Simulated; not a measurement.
# CaMg2Sb2, PBE: a self-consistent calculation at fixed positions

Program: an electronic-structure code (development build), plane waves with its own PAW datasets. The cell is strained, with displaced atoms. It was generated, and needn't be a real material.

## Input

Lengths are in Å, energies in eV and positions fractional. Keys for the starting density, mixing and convergence are left out.

```yaml
crystal:
  lattice:
    - [4.748446, 0.002372, 0.117182]
    - [-2.372168, 4.129974, -0.09636]
    - [0.19061, -0.070939, 7.76806]
  atoms:
    - { symbol: Ca, position: [0.97074, 0.107895, 0.029765] }
    - { symbol: Mg, position: [0.326564, 0.621663, 0.643073] }
    - { symbol: Mg, position: [0.636666, 0.268552, 0.394065] }
    - { symbol: Sb, position: [0.35783, 0.581651, 0.24286] }
    - { symbol: Sb, position: [0.732232, 0.32357, 0.735314] }
kpoints:
  mp_grid: { grid: [5, 4, 3], shift: [0.0, 0.5, 0.0] }
magnetization:
  spin_polarized: false
scf:
  occupations: { method: fermi_dirac }
  lower_state_search: "off"
hamiltonian:
  pseudopotentials: { kind: paw }
  xc: pbe
basis:
  ecutwfc: 420
```

## Result

- Free energy: -18635.5920 eV per cell, -3727.1184 eV per atom (its zero depends on the PAW datasets)
- Energy extrapolated to zero smearing: -18635.5918 eV per cell
- Valence electrons: 60
- k-points at the start of the run: 30
- Spin: not polarised

Electrons near each atom are the smooth valence density's integral over a sphere (radii in Å: Ca 1.40, Mg 1.40, Sb 1.40). The spheres may overlap, only waves up to 11 Å⁻¹ are summed, and the values aren't ionic charges.

| Atom | Electrons |
|---|---|
| Ca 1 | 8.49 |
| Mg 2 | 8.93 |
| Mg 3 | 8.91 |
| Sb 4 | 13.30 |
| Sb 5 | 13.32 |

Long-wave Fourier components of the smooth valence density, as the integral over the cell of the density times exp(-iG·r), in electrons:

| h k l | d, Å | Re | Im |
|---|---|---|---|
| 0 0 1 | 7.760 | -5.02 | -0.17 |
| 0 1 0 | 4.131 | -16.1 | -11.3 |
| 1 0 0 | 4.117 | -10.3 | 2.69 |
| 1 -1 0 | 4.111 | -10.7 | 12.1 |
| 0 0 2 | 3.880 | -15.0 | -5.46 |
| 1 -1 1 | 3.713 | 18.1 | -4.03 |
| 1 0 1 | 3.688 | 2.83 | 4.01 |
| 0 1 -1 | 3.674 | 4.32 | 0.02 |
| 0 1 1 | 3.619 | 13.7 | -0.50 |
| 1 0 -1 | 3.587 | 21.1 | -4.94 |
| 1 -1 -1 | 3.557 | 2.93 | 15.1 |
| 1 -1 2 | 2.898 | 21.2 | -5.51 |
| 1 0 2 | 2.872 | 1.02 | -0.72 |
| 0 1 -2 | 2.854 | 6.88 | -6.46 |

This state isn't known to be the ground state.
